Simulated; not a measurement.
# Fe2YBr2, a composed functional: a self-consistent calculation at fixed positions

Program: an electronic-structure code (development build), plane waves with its own PAW datasets. The cell is a known structure type with other elements put in, at an estimated volume. It was generated, and needn't be a real material.

## Input

Lengths are in Å, energies in eV and positions fractional. Keys for the starting density, mixing and convergence are left out.

```yaml
crystal:
  lattice:
    - [0.0, 4.374721, 0.0]
    - [4.374721, 0.0, 0.0]
    - [2.18736, 2.18736, -5.894029]
  atoms:
    - { symbol: Fe, position: [0.75, 0.25, 0.5], spin: 4.0 }
    - { symbol: Fe, position: [0.25, 0.75, 0.5], spin: 4.0 }
    - { symbol: "Y", position: [0.0, 0.0, 0.0] }
    - { symbol: Br, position: [0.375, 0.375, 0.25] }
    - { symbol: Br, position: [0.625, 0.625, 0.75] }
kpoints:
  mp_grid: { grid: [3, 3, 2], shift: [0, 0, 0] }
magnetization:
  spin_polarized: true
scf:
  occupations: { method: fermi_dirac }
hamiltonian:
  pseudopotentials: { kind: paw }
  xc: { preset: r2scan0, exx: 0.226 }
basis:
  ecutwfc: 500
```

## Result

The hybrid ran on the mesh above. Its free energy and density were then corrected to a 5×5×3 mesh, by adding the change that an r2SCAN run showed between the two meshes.

- Free energy: -18410.3167 eV per cell, -3682.0633 eV per atom (its zero depends on the PAW datasets)
- Valence electrons: 57
- k-points at the start of the run: 8
- Spin: collinear
- Total spin moment of the cell: about 4.3 μB

Electrons near each atom are the smooth valence density's integral over a sphere (radii in Å: Fe 1.40, Y 1.40, Br 1.40). The spheres may overlap, only waves up to 11 Å⁻¹ are summed, and the values aren't ionic charges. The spin moments are the program's own, from other spheres that don't overlap.

| Atom | Electrons | Spin moment, μB |
|---|---|---|
| Fe 1 | 15.20 | 2.97 |
| Fe 2 | 15.20 | 2.97 |
| Y 3 | 8.65 | -0.32 |
| Br 4 | 6.22 | -0.03 |
| Br 5 | 6.22 | -0.03 |

Long-wave Fourier components of the smooth valence density, as its integral over the cell times exp(-iG·r), in electrons:

| h k l | d, Å | Re | Im |
|---|---|---|---|
| 0 0 1 | 5.894 | -20.5 | 0.00 |
| 0 1 0 | 4.101 | 0.85 | 0.00 |
| 0 1 1 | 4.101 | 0.83 | 0.00 |
| 1 0 0 | 4.101 | 0.85 | 0.00 |
| 1 0 1 | 4.101 | 0.83 | 0.00 |
| 1 -1 0 | 3.093 | -11.9 | 0.00 |
| 1 1 1 | 3.093 | -11.9 | 0.00 |
| 0 0 2 | 2.947 | 22.1 | 0.00 |
| 0 1 2 | 2.923 | 8.66 | 0.00 |
| 0 1 -1 | 2.923 | 8.65 | 0.00 |
| 1 0 2 | 2.923 | 8.66 | 0.00 |
| 1 0 -1 | 2.923 | 8.65 | 0.00 |
| 1 1 2 | 2.739 | 26.3 | 0.00 |
| 1 -1 1 | 2.739 | 26.3 | 0.00 |

This state isn't known to be the ground state.
